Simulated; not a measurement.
# CrAl, a composed functional: a self-consistent calculation at fixed positions

Program: an electronic-structure code (development build), plane waves with its own PAW datasets. The cell is a known structure type with other elements put in, at an estimated volume. It was generated, and needn't be a real material.

## Input

Lengths are in Å, energies in eV and positions fractional. Keys for the starting density, mixing and convergence are left out.

```yaml
crystal:
  lattice:
    - [0.0, 2.23400423, 2.23400423]
    - [2.23400423, 0.0, 2.23400423]
    - [2.23400423, 2.23400423, 0.0]
  atoms:
    - { symbol: Cr, position: [0.0, 0.0, 0.0], spin: 3.0 }
    - { symbol: Al, position: [0.5, 0.5, 0.5], spin: 0.0 }
kpoints:
  mp_grid: { grid: [7, 7, 7], shift: [0, 0, 0] }
magnetization:
  spin_polarized: true
scf:
  occupations: { method: fermi_dirac }
hamiltonian:
  pseudopotentials: { kind: paw }
  xc:
    exchange: pbe
    correlation: pbe
    exx: { coeff: 0.376, omega: 0.254 }
basis:
  ecutwfc: 420
```

## Result

- Free energy: -3910.7894 eV per cell, -1955.3947 eV per atom (its zero depends on the PAW datasets)
- Energy extrapolated to zero smearing: -3910.7835 eV per cell
- Valence electrons: 17
- k-points at the start of the run: 20
- Spin: collinear
- Total spin moment of the cell: about 1.0 μB

Electrons near each atom are the smooth valence density's integral over a sphere (radii in Å: Cr 1.40, Al 1.40). The spheres may overlap, only waves up to 11 Å⁻¹ are summed, and the values aren't ionic charges. The spin moments are the program's own, from other spheres that don't overlap.

| Atom | Electrons | Spin moment, μB |
|---|---|---|
| Cr 1 | 14.24 | 0.98 |
| Al 2 | 3.45 | -0.04 |

Long-wave Fourier components of the smooth valence density, as its integral over the cell times exp(-iG·r), in electrons:

| h k l | d, Å | Re | Im |
|---|---|---|---|
| 0 0 1 | 2.580 | 8.22 | 0.00 |
| 0 1 0 | 2.580 | 8.22 | 0.00 |
| 1 0 0 | 2.580 | 8.22 | 0.00 |
| 1 1 1 | 2.580 | 8.22 | 0.00 |
| 0 1 1 | 2.234 | 7.45 | 0.00 |
| 1 0 1 | 2.234 | 7.38 | 0.00 |
| 1 1 0 | 2.234 | 7.38 | 0.00 |
| 0 1 -1 | 1.580 | 4.69 | 0.00 |
| 1 0 -1 | 1.580 | 4.73 | 0.00 |
| 1 1 2 | 1.580 | 4.73 | 0.00 |
| 1 2 1 | 1.580 | 4.73 | 0.00 |
| 1 -1 0 | 1.580 | 4.73 | 0.00 |
| 2 1 1 | 1.580 | 4.69 | 0.00 |
| 0 1 2 | 1.347 | 3.91 | 0.00 |

This state isn't known to be the ground state.
